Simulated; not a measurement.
# Se4Au4In, PBE: a self-consistent calculation at fixed positions

Program: an electronic-structure code (development build), plane waves with its own PAW datasets. The cell is a crystal's, with a point defect. It was generated, and needn't be a real material.

## Input

Lengths are in Å, energies in eV and positions fractional. Keys for the starting density, mixing and convergence are left out.

```yaml
crystal:
  lattice:
    - [-0.079676, 3.612054, -0.028079]
    - [6.321144, -1.937762, 0.106132]
    - [1.851264, 0.021063, -8.348753]
  atoms:
    - { symbol: Se, position: [0.330385, 0.655809, 0.312478] }
    - { symbol: Se, position: [0.67204, 0.343293, 0.690191] }
    - { symbol: Se, position: [0.401998, 0.782131, 0.731528] }
    - { symbol: Se, position: [0.601135, 0.211607, 0.272713] }
    - { symbol: Au, position: [0.358528, 0.713603, 0.018856] }
    - { symbol: Au, position: [0.644848, 0.285973, 0.982467] }
    - { symbol: Au, position: [0.038637, 0.067672, 0.697629] }
    - { symbol: Au, position: [0.971131, 0.934941, 0.297618] }
    - { symbol: In, position: [0.310992, 0.31394, 0.44766] }
kpoints:
  mp_grid: { grid: [5, 3, 2], shift: [0.5, 0.0, 0.5] }
magnetization:
  spin_polarized: false
scf:
  occupations: { method: fermi_dirac }
  lower_state_search: "off"
hamiltonian:
  pseudopotentials: { kind: paw }
  xc: pbe
basis:
  ecutwfc: 420
```

## Result

- Free energy: -80066.7772 eV per cell, -8896.3086 eV per atom (its zero depends on the PAW datasets)
- Energy extrapolated to zero smearing: -80066.7144 eV per cell
- Valence electrons: 153
- k-points at the start of the run: 15
- Spin: not polarised

Electrons near each atom are the smooth valence density's integral over a sphere (radii in Å: Se 1.40, Au 1.40, In 1.40). The spheres may overlap, only waves up to 11 Å⁻¹ are summed, and the values aren't ionic charges.

| Atom | Electrons |
|---|---|
| Se 1 | 15.44 |
| Se 2 | 15.33 |
| Se 3 | 15.14 |
| Se 4 | 15.69 |
| Au 5 | 17.86 |
| Au 6 | 17.83 |
| Au 7 | 18.17 |
| Au 8 | 18.07 |
| In 9 | 12.28 |

Long-wave Fourier components of the smooth valence density, as its integral over the cell times exp(-iG·r), in electrons:

| h k l | d, Å | Re | Im |
|---|---|---|---|
| 0 0 1 | 8.374 | -2.11 | -4.03 |
| 0 1 0 | 6.147 | 9.04 | -10.3 |
| 0 1 1 | 5.517 | -0.07 | 10.3 |
| 0 1 -1 | 4.537 | -13.9 | 8.41 |
| 0 0 2 | 4.187 | -30.8 | 5.84 |
| 0 1 2 | 3.841 | -28.4 | -9.23 |
| 1 -1 0 | 3.506 | -10.9 | 0.41 |
| 1 0 0 | 3.422 | -24.1 | -8.12 |
| 1 -1 -1 | 3.286 | -25.8 | 2.52 |
| 1 0 1 | 3.248 | -18.7 | 8.18 |
| 1 -1 1 | 3.185 | -22.9 | -2.31 |
| 0 1 -2 | 3.175 | -18.3 | -3.50 |
| 0 2 1 | 3.095 | -26.4 | -3.63 |
| 1 0 -1 | 3.093 | -8.27 | 6.49 |

This state isn't known to be the ground state.
